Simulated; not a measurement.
# As4O6KN3, PBE: a self-consistent calculation at fixed positions

Program: an electronic-structure code (development build), plane waves with its own PAW datasets. The cell is disordered. It was generated, and needn't be a real material.

## Input

Lengths are in Å, energies in eV and positions fractional. Keys for the starting density, mixing and convergence are left out.

```yaml
crystal:
  lattice:
    - [6.237148, 0.567169, 0.391691]
    - [0.674555, 7.947348, -0.072914]
    - [1.043086, -0.259298, 5.245879]
  atoms:
    - { symbol: As, position: [0.550648, 0.360987, 0.876454] }
    - { symbol: As, position: [0.115501, 0.09683, 0.438967] }
    - { symbol: As, position: [0.947409, 0.685678, 0.464353] }
    - { symbol: As, position: [0.623061, 0.965892, 0.355992] }
    - { symbol: O, position: [0.791823, 0.630468, 0.085729] }
    - { symbol: O, position: [0.840175, 0.097292, 0.872947] }
    - { symbol: O, position: [0.008408, 0.382354, 0.287924] }
    - { symbol: O, position: [0.259384, 0.365161, 0.502334] }
    - { symbol: O, position: [0.747645, 0.854192, 0.887157] }
    - { symbol: O, position: [0.229015, 0.20353, 0.993902] }
    - { symbol: K, position: [0.261876, 0.810392, 0.875627] }
    - { symbol: "N", position: [0.100157, 0.454875, 0.899252] }
    - { symbol: "N", position: [0.658326, 0.484697, 0.439965] }
    - { symbol: "N", position: [0.371183, 0.566018, 0.287627] }
kpoints:
  mp_grid: { grid: [3, 3, 4], shift: [0.5, 0.0, 0.0] }
magnetization:
  spin_polarized: false
scf:
  occupations: { method: fermi_dirac, width: 0.011 }
  lower_state_search: "off"
hamiltonian:
  pseudopotentials: { kind: paw }
  xc: pbe
basis:
  ecutwfc: 420
```

## Result

- Free energy: -25483.3294 eV per cell, -1820.2378 eV per atom (its zero depends on the PAW datasets)
- Energy extrapolated to zero smearing: -25483.3282 eV per cell
- Valence electrons: 120
- k-points at the start of the run: 19
- Spin: not polarised

Electrons near each atom are the smooth valence density's integral over a sphere (radii in Å: As 1.40, O 0.95, K 1.40, N 1.02). The spheres may overlap, only waves up to 11 Å⁻¹ are summed, and the values aren't ionic charges.

| Atom | Electrons |
|---|---|
| As 1 | 13.22 |
| As 2 | 13.34 |
| As 3 | 13.37 |
| As 4 | 13.38 |
| O 5 | 5.22 |
| O 6 | 5.26 |
| O 7 | 5.22 |
| O 8 | 5.21 |
| O 9 | 5.25 |
| O 10 | 5.26 |
| K 11 | 7.81 |
| N 12 | 4.08 |
| N 13 | 4.15 |
| N 14 | 4.19 |

Long-wave Fourier components of the smooth valence density, as its integral over the cell times exp(-iG·r), in electrons:

| h k l | d, Å | Re | Im |
|---|---|---|---|
| 0 1 0 | 7.824 | -2.00 | -3.56 |
| 1 0 0 | 5.965 | 8.19 | 3.68 |
| 1 1 0 | 5.248 | -13.6 | 8.05 |
| 0 0 1 | 5.164 | -8.07 | -7.28 |
| 1 0 1 | 4.535 | -12.0 | -2.24 |
| 0 1 -1 | 4.496 | -10.3 | -3.13 |
| 1 -1 0 | 4.361 | 15.6 | -2.78 |
| 0 1 1 | 4.145 | -1.27 | -6.99 |
| 1 1 1 | 4.043 | 4.48 | 20.0 |
| 0 2 0 | 3.912 | 5.39 | 3.29 |
| 1 -1 1 | 3.815 | 5.32 | 1.06 |
| 1 2 0 | 3.600 | -11.9 | -16.2 |
| 1 0 -1 | 3.479 | -14.7 | 8.52 |
| 1 1 -1 | 3.402 | 18.5 | -16.7 |

This state isn't known to be the ground state.
